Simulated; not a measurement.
# Zn2S2, a composed functional: a self-consistent calculation at fixed positions

Program: an electronic-structure code (development build), plane waves with its own PAW datasets. The cell matches entry 9013420 of the Crystallography Open Database, at 0.978 times its volume per atom.

## Input

Lengths are in Å, energies in eV and positions fractional. Keys for the starting density, mixing and convergence are left out.

```yaml
crystal:
  lattice:
    - [3.748982, 0.0, 0.0]
    - [-1.874491, 3.246716, 0.0]
    - [0.0, 0.0, 6.142098]
  atoms:
    - { symbol: Zn, position: [0.33333, 0.66667, 0.0] }
    - { symbol: Zn, position: [0.66666, 0.33333, 0.5] }
    - { symbol: S, position: [0.33333, 0.66667, 0.375] }
    - { symbol: S, position: [0.66666, 0.33333, 0.875] }
kpoints:
  mp_grid: { grid: [6, 6, 3], shift: [0.0, 0.0, 0.0] }
magnetization:
  spin_polarized: false
scf:
  occupations: { method: gaussian, width: 0.0106 }
  lower_state_search: "off"
hamiltonian:
  pseudopotentials: { kind: paw }
  xc: { exchange: b88, correlation: lyp }
basis:
  ecutwfc: 420
```

## Result

- Free energy: -8473.3752 eV per cell, -2118.3438 eV per atom (its zero depends on the PAW datasets)
- Energy extrapolated to zero smearing: -8473.3752 eV per cell
- Valence electrons: 36
- k-points at the start of the run: 14
- Spin: not polarised

Electrons near each atom are the smooth valence density's integral over a sphere (radii in Å: Zn 1.40, S 1.32). The spheres may overlap, only waves up to 11 Å⁻¹ are summed, and the values aren't ionic charges.

| Atom | Electrons |
|---|---|
| Zn 1 | 11.64 |
| Zn 2 | 11.64 |
| S 3 | 5.54 |
| S 4 | 5.54 |

Long-wave Fourier components of the smooth valence density, as its integral over the cell times exp(-iG·r), in electrons:

| h k l | d, Å | Re | Im |
|---|---|---|---|
| 0 1 0 | 3.247 | -11.8 | 0.00 |
| 1 0 0 | 3.247 | -11.8 | 0.00 |
| 1 -1 0 | 3.247 | -11.8 | 0.00 |
| 0 0 2 | 3.071 | 17.1 | 5.60 |
| 0 1 1 | 2.870 | 3.04 | 11.2 |
| 0 1 -1 | 2.870 | -3.04 | 11.2 |
| 1 0 1 | 2.870 | -3.04 | -11.2 |
| 1 0 -1 | 2.870 | 3.04 | -11.2 |
| 1 -1 1 | 2.870 | 3.04 | 11.2 |
| 1 -1 -1 | 2.870 | -3.04 | 11.2 |
| 0 1 2 | 2.231 | -6.99 | -1.29 |
| 0 1 -2 | 2.231 | -6.99 | 1.29 |
| 1 0 2 | 2.231 | -6.99 | -1.29 |
| 1 0 -2 | 2.231 | -6.99 | 1.29 |

This state isn't known to be the ground state.
